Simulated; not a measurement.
# Si, PBE: a self-consistent calculation at fixed positions

Program: an electronic-structure code (development build), plane waves with its own PAW datasets. The system is an isolated atom, molecule or cluster in a periodic box.

## Input

Lengths are in Å, energies in eV and positions fractional. Keys for the starting density, mixing and convergence are left out.

```yaml
crystal:
  lattice:
    - [8.122548, 0.0, 0.0]
    - [0.0, 8.122548, 0.0]
    - [0.0, 0.0, 8.122548]
  atoms:
    - { symbol: Si, position: [0.5, 0.5, 0.5], spin: 2.0 }
kpoints:
  mp_grid: { grid: [1, 1, 1], shift: [0.0, 0.0, 0.0] }
magnetization:
  spin_polarized: true
scf:
  occupations: { method: gaussian, width: 0.0208 }
hamiltonian:
  pseudopotentials: { kind: paw }
  xc: pbe
basis:
  ecutwfc: 420
```

## Result

- Free energy: -631.2342 eV per cell, -631.2342 eV per atom (its zero depends on the PAW datasets)
- Energy extrapolated to zero smearing: -631.2342 eV per cell
- Valence electrons: 4
- k-points at the start of the run: 1 (the crystal's symmetry wasn't imposed)
- Spin: collinear
- Total spin moment of the cell: about 2.0 μB

Electrons near each atom are the smooth valence density's integral over a sphere (radii in Å: Si 1.40). The spheres may overlap, only waves up to 11 Å⁻¹ are summed, and the values aren't ionic charges. The spin moments are the program's own, from other spheres that don't overlap.

| Atom | Electrons | Spin moment, μB |
|---|---|---|
| Si 1 | 2.57 | 1.99 |

Long-wave Fourier components of the smooth valence density, as its integral over the cell times exp(-iG·r), in electrons:

| h k l | d, Å | Re | Im |
|---|---|---|---|
| 0 0 1 | 8.123 | -3.28 | 0.00 |
| 0 1 0 | 8.123 | -3.28 | 0.00 |
| 1 0 0 | 8.123 | -3.28 | 0.00 |
| 0 1 1 | 5.744 | 2.83 | 0.00 |
| 0 1 -1 | 5.744 | 2.58 | 0.00 |
| 1 0 1 | 5.744 | 2.58 | 0.00 |
| 1 0 -1 | 5.744 | 2.84 | 0.00 |
| 1 1 0 | 5.744 | 2.58 | 0.00 |
| 1 -1 0 | 5.744 | 2.84 | 0.00 |
| 1 1 1 | 4.690 | -2.13 | 0.00 |
| 1 1 -1 | 4.690 | -2.13 | 0.00 |
| 1 -1 1 | 4.690 | -2.13 | 0.00 |
| 1 -1 -1 | 4.690 | -2.56 | 0.00 |
| 0 0 2 | 4.061 | 1.84 | 0.00 |

This state isn't known to be the ground state.
